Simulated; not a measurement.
# Ni4Se4Tl2, revPBE: a self-consistent calculation at fixed positions

Program: an electronic-structure code (development build), plane waves with its own PAW datasets. The cell is strained, with displaced atoms. It was generated, and needn't be a real material.

## Input

Lengths are in Å, energies in eV and positions fractional. Keys for the starting density, mixing and convergence are left out.

```yaml
crystal:
  lattice:
    - [-1.902153, 1.904353, 6.584769]
    - [3.795533, -0.003585, -0.001496]
    - [-0.00717, 7.596346, 0.004006]
  atoms:
    - { symbol: Ni, position: [0.533424, 0.238661, 0.633296] }
    - { symbol: Ni, position: [0.496045, 0.308972, 0.135806] }
    - { symbol: Ni, position: [0.551316, 0.688857, 0.839576] }
    - { symbol: Ni, position: [0.494602, 0.685984, 0.3855] }
    - { symbol: Se, position: [0.713494, 0.355811, 0.275904] }
    - { symbol: Se, position: [0.712479, 0.378232, 0.819402] }
    - { symbol: Se, position: [0.324295, 0.680272, 0.216669] }
    - { symbol: Se, position: [0.288139, 0.652628, 0.642325] }
    - { symbol: Tl, position: [0.987687, 0.991795, 0.994124] }
    - { symbol: Tl, position: [0.017837, 0.997182, 0.492572] }
kpoints:
  mp_grid: { grid: [3, 5, 3], shift: [0.0, 0.5, 0.0] }
magnetization:
  spin_polarized: false
scf:
  occupations: { method: fermi_dirac }
  lower_state_search: "off"
hamiltonian:
  pseudopotentials: { kind: paw }
  xc: revpbe
basis:
  ecutwfc: 420
```

## Result

- Free energy: -68173.9397 eV per cell, -6817.3940 eV per atom (its zero depends on the PAW datasets)
- Energy extrapolated to zero smearing: -68173.8158 eV per cell
- Valence electrons: 162
- k-points at the start of the run: 23
- Spin: not polarised

Electrons near each atom are the smooth valence density's integral over a sphere (radii in Å: Ni 1.38, Se 1.40, Tl 1.40). The spheres may overlap, only waves up to 11 Å⁻¹ are summed, and the values aren't ionic charges.

| Atom | Electrons |
|---|---|
| Ni 1 | 17.95 |
| Ni 2 | 18.49 |
| Ni 3 | 18.54 |
| Ni 4 | 18.71 |
| Se 5 | 15.42 |
| Se 6 | 16.23 |
| Se 7 | 15.74 |
| Se 8 | 15.34 |
| Tl 9 | 11.20 |
| Tl 10 | 11.23 |

Long-wave Fourier components of the smooth valence density, as the integral over the cell of the density times exp(-iG·r), in electrons:

| h k l | d, Å | Re | Im |
|---|---|---|---|
| 0 0 1 | 7.297 | -6.28 | -1.21 |
| 1 0 0 | 6.583 | -60.7 | 8.67 |
| 1 0 1 | 5.747 | -4.30 | 14.0 |
| 1 0 -1 | 4.326 | 11.5 | 9.62 |
| 1 0 2 | 3.650 | 4.35 | -3.88 |
| 0 0 2 | 3.648 | -24.6 | -3.58 |
| 1 -1 0 | 3.648 | 3.81 | -4.95 |
| 0 1 0 | 3.646 | -27.5 | 2.28 |
| 2 0 1 | 3.372 | 15.9 | -2.19 |
| 1 -1 1 | 3.370 | 11.6 | -8.67 |
| 0 1 1 | 3.365 | -2.83 | -4.67 |
| 2 0 0 | 3.292 | 29.8 | -8.96 |
| 0 1 -1 | 3.167 | -1.12 | -10.0 |
| 1 -1 -1 | 3.165 | 7.19 | -8.88 |

This state isn't known to be the ground state. Spin polarisation was switched off, and a magnetic state may lie much lower.
